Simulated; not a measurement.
# I2Ti, r2SCAN: a self-consistent calculation at fixed positions

Program: an electronic-structure code (development build), plane waves with its own PAW datasets. The cell is a known structure type with other elements put in, at an estimated volume. It was generated, and needn't be a real material.

## Input

Lengths are in Å, energies in eV and positions fractional. Keys for the starting density, mixing and convergence are left out.

```yaml
crystal:
  lattice:
    - [2.812504, 4.8714, 0.0]
    - [-2.812504, 4.8714, 0.0]
    - [0.0, 0.0, 3.316984]
  atoms:
    - { symbol: I, position: [0.3333, 0.3334, 0.5] }
    - { symbol: I, position: [0.6666, 0.6667, 0.5] }
    - { symbol: Ti, position: [0.0, 0.0, 0.0] }
kpoints:
  mp_grid: { grid: [4, 4, 5], shift: [0.0, 0.0, 0.0] }
magnetization:
  spin_polarized: false
scf:
  occupations: { method: fermi_dirac }
  lower_state_search: "off"
hamiltonian:
  pseudopotentials: { kind: paw }
  xc: r2scan
basis:
  ecutwfc: 500
```

## Result

- Free energy: -17557.8229 eV per cell, -5852.6076 eV per atom (its zero depends on the PAW datasets)
- Energy extrapolated to zero smearing: -17557.7167 eV per cell
- Valence electrons: 46
- k-points at the start of the run: 21
- Spin: not polarised

Electrons near each atom are the smooth valence density's integral over a sphere (radii in Å: I 1.40, Ti 1.40). The spheres may overlap, only waves up to 11 Å⁻¹ are summed, and the values aren't ionic charges.

| Atom | Electrons |
|---|---|
| I 1 | 15.10 |
| I 2 | 15.10 |
| Ti 3 | 10.28 |

Long-wave Fourier components of the smooth valence density, as its integral over the cell times exp(-iG·r), in electrons:

| h k l | d, Å | Re | Im |
|---|---|---|---|
| 1 1 0 | 4.871 | -4.17 | 0.00 |
| 0 1 0 | 4.871 | -4.18 | 0.00 |
| 1 0 0 | 4.871 | -4.18 | 0.00 |
| 0 0 1 | 3.317 | -14.4 | 0.00 |
| 1 2 0 | 2.812 | 26.1 | -0.01 |
| 2 1 0 | 2.812 | 26.1 | 0.01 |
| 1 -1 0 | 2.812 | 26.1 | 0.01 |
| 1 1 1 | 2.742 | 15.9 | 0.00 |
| 1 1 -1 | 2.742 | 15.9 | 0.00 |
| 0 1 1 | 2.742 | 15.9 | 0.00 |
| 0 1 -1 | 2.742 | 15.9 | 0.00 |
| 1 0 1 | 2.742 | 15.9 | 0.00 |
| 1 0 -1 | 2.742 | 15.9 | 0.00 |
| 2 2 0 | 2.436 | -2.07 | 0.00 |

This state isn't known to be the ground state.
